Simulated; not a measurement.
# HgSnCu2Se4, a composed functional: a self-consistent calculation at fixed positions

Program: an electronic-structure code (development build), plane waves with its own PAW datasets. The cell is a known structure type with other elements put in, then strained and with its atoms displaced. It was generated, and needn't be a real material.

## Input

Lengths are in Å, energies in eV and positions fractional. Keys for the starting density, mixing and convergence are left out.

```yaml
crystal:
  lattice:
    - [-0.033247, 5.909897, 0.012585]
    - [5.862998, -0.033247, -0.044865]
    - [2.958536, 2.926078, -5.770153]
  atoms:
    - { symbol: Hg, position: [0.060361, 0.005973, 0.974229] }
    - { symbol: Sn, position: [0.503581, 0.539625, 0.017639] }
    - { symbol: Cu, position: [0.268591, 0.777646, 0.413976] }
    - { symbol: Cu, position: [0.75047, 0.266642, 0.499186] }
    - { symbol: Se, position: [0.562419, 0.58281, 0.303976] }
    - { symbol: Se, position: [0.402785, 0.8406, 0.742091] }
    - { symbol: Se, position: [0.111846, 0.149319, 0.287787] }
    - { symbol: Se, position: [0.870173, 0.411508, 0.741014] }
kpoints:
  mp_grid: { grid: [4, 4, 3], shift: [0.0, 0.5, 0.0] }
magnetization:
  spin_polarized: false
scf:
  occupations: { method: methfessel_paxton, width: 0.2438 }
  lower_state_search: "off"
hamiltonian:
  pseudopotentials: { kind: paw }
  xc: { exchange: r2scan, correlation: pbe }
basis:
  ecutwfc: 500
```

## Result

- Free energy: -55037.4288 eV per cell, -6879.6786 eV per atom (its zero depends on the PAW datasets)
- Energy extrapolated to zero smearing: -55037.4294 eV per cell
- Valence electrons: 136
- k-points at the start of the run: 24
- Spin: not polarised

Electrons near each atom are the smooth valence density's integral over a sphere (radii in Å: Hg 1.40, Sn 1.40, Cu 1.40, Se 1.40). The spheres may overlap, only waves up to 11 Å⁻¹ are summed, and the values aren't ionic charges.

| Atom | Electrons |
|---|---|
| Hg 1 | 18.49 |
| Sn 2 | 12.47 |
| Cu 3 | 18.68 |
| Cu 4 | 18.50 |
| Se 5 | 15.43 |
| Se 6 | 15.22 |
| Se 7 | 15.16 |
| Se 8 | 15.06 |

Long-wave Fourier components of the smooth valence density, as its integral over the cell times exp(-iG·r), in electrons:

| h k l | d, Å | Re | Im |
|---|---|---|---|
| 0 0 1 | 5.753 | -13.5 | -6.41 |
| 1 0 0 | 5.266 | -1.61 | -7.37 |
| 0 1 1 | 5.256 | 7.73 | 6.30 |
| 1 0 1 | 5.248 | -5.81 | -3.53 |
| 0 1 0 | 5.192 | -1.04 | 1.97 |
| 1 -1 0 | 4.186 | -7.42 | 0.81 |
| 1 1 1 | 4.139 | -6.93 | -10.8 |
| 1 -1 -1 | 3.407 | 41.3 | 33.9 |
| 1 1 2 | 3.372 | 53.0 | 48.9 |
| 1 -1 1 | 3.363 | 47.2 | -36.4 |
| 1 1 0 | 3.347 | 55.1 | -57.7 |
| 0 1 2 | 3.232 | -2.05 | -0.62 |
| 1 0 -1 | 3.223 | 18.1 | -10.6 |
| 1 0 2 | 3.211 | 20.2 | 6.58 |

This state isn't known to be the ground state.
